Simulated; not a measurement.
# P2Cu2Li, r2SCAN50: a self-consistent calculation at fixed positions

Program: an electronic-structure code (development build), plane waves with its own PAW datasets. The cell matches entry 2107157 of the Crystallography Open Database, at 0.999 times its volume per atom.

## Input

Lengths are in Å, energies in eV and positions fractional. Keys for the starting density, mixing and convergence are left out.

```yaml
crystal:
  lattice:
    - [0.0, 3.885646, 0.0]
    - [3.885646, 0.0, 0.0]
    - [1.942823, 1.942823, -4.773336]
  atoms:
    - { symbol: P, position: [0.388, 0.388, 0.224] }
    - { symbol: P, position: [0.612, 0.612, 0.776] }
    - { symbol: Cu, position: [0.75, 0.25, 0.5], spin: 1.0 }
    - { symbol: Cu, position: [0.25, 0.75, 0.5], spin: 1.0 }
    - { symbol: Li, position: [0.0, 0.0, 0.0] }
kpoints:
  mp_grid: { grid: [3, 3, 2], shift: [0, 0, 0] }
magnetization:
  spin_polarized: true
scf:
  occupations: { method: fermi_dirac }
hamiltonian:
  pseudopotentials: { kind: paw }
  xc: r2scan50
basis:
  ecutwfc: 500
```

## Result

The hybrid ran on the mesh above. Its free energy and density were then corrected to a 5×5×4 mesh, by adding the change that an r2SCAN run showed between the two meshes.

- Free energy: -14978.5434 eV per cell, -2995.7087 eV per atom (its zero depends on the PAW datasets)
- Valence electrons: 51
- Spin: collinear
- Total spin moment of the cell: about 0.1 μB

Electrons near each atom are the smooth valence density's integral over a sphere (radii in Å: P 1.39, Cu 1.40, Li 1.40). The spheres may overlap, only waves up to 11 Å⁻¹ are summed, and the values aren't ionic charges. The spin moments are the program's own, from other spheres that don't overlap.

| Atom | Electrons | Spin moment, μB |
|---|---|---|
| P 1 | 4.82 | 0.02 |
| P 2 | 4.82 | 0.02 |
| Cu 3 | 18.95 | 0.01 |
| Cu 4 | 18.95 | 0.01 |
| Li 5 | 2.49 | 0.00 |

Long-wave Fourier components of the smooth valence density, as its integral over the cell times exp(-iG·r), in electrons:

| h k l | d, Å | Re | Im |
|---|---|---|---|
| 0 0 1 | 4.773 | -30.6 | 0.00 |
| 0 1 0 | 3.599 | -1.74 | 0.00 |
| 0 1 1 | 3.599 | -1.74 | 0.00 |
| 1 0 0 | 3.599 | -1.75 | 0.00 |
| 1 0 1 | 3.599 | -1.74 | 0.00 |
| 1 1 1 | 2.748 | -23.7 | 0.00 |
| 1 -1 0 | 2.748 | -23.7 | 0.00 |
| 0 1 2 | 2.462 | 2.68 | 0.00 |
| 0 1 -1 | 2.462 | 2.68 | 0.00 |
| 1 0 2 | 2.462 | 2.68 | 0.00 |
| 1 0 -1 | 2.462 | 2.68 | 0.00 |
| 0 0 2 | 2.387 | 25.8 | 0.00 |
| 1 1 0 | 2.381 | 27.9 | 0.00 |
| 1 1 2 | 2.381 | 27.9 | 0.00 |

This state isn't known to be the ground state.
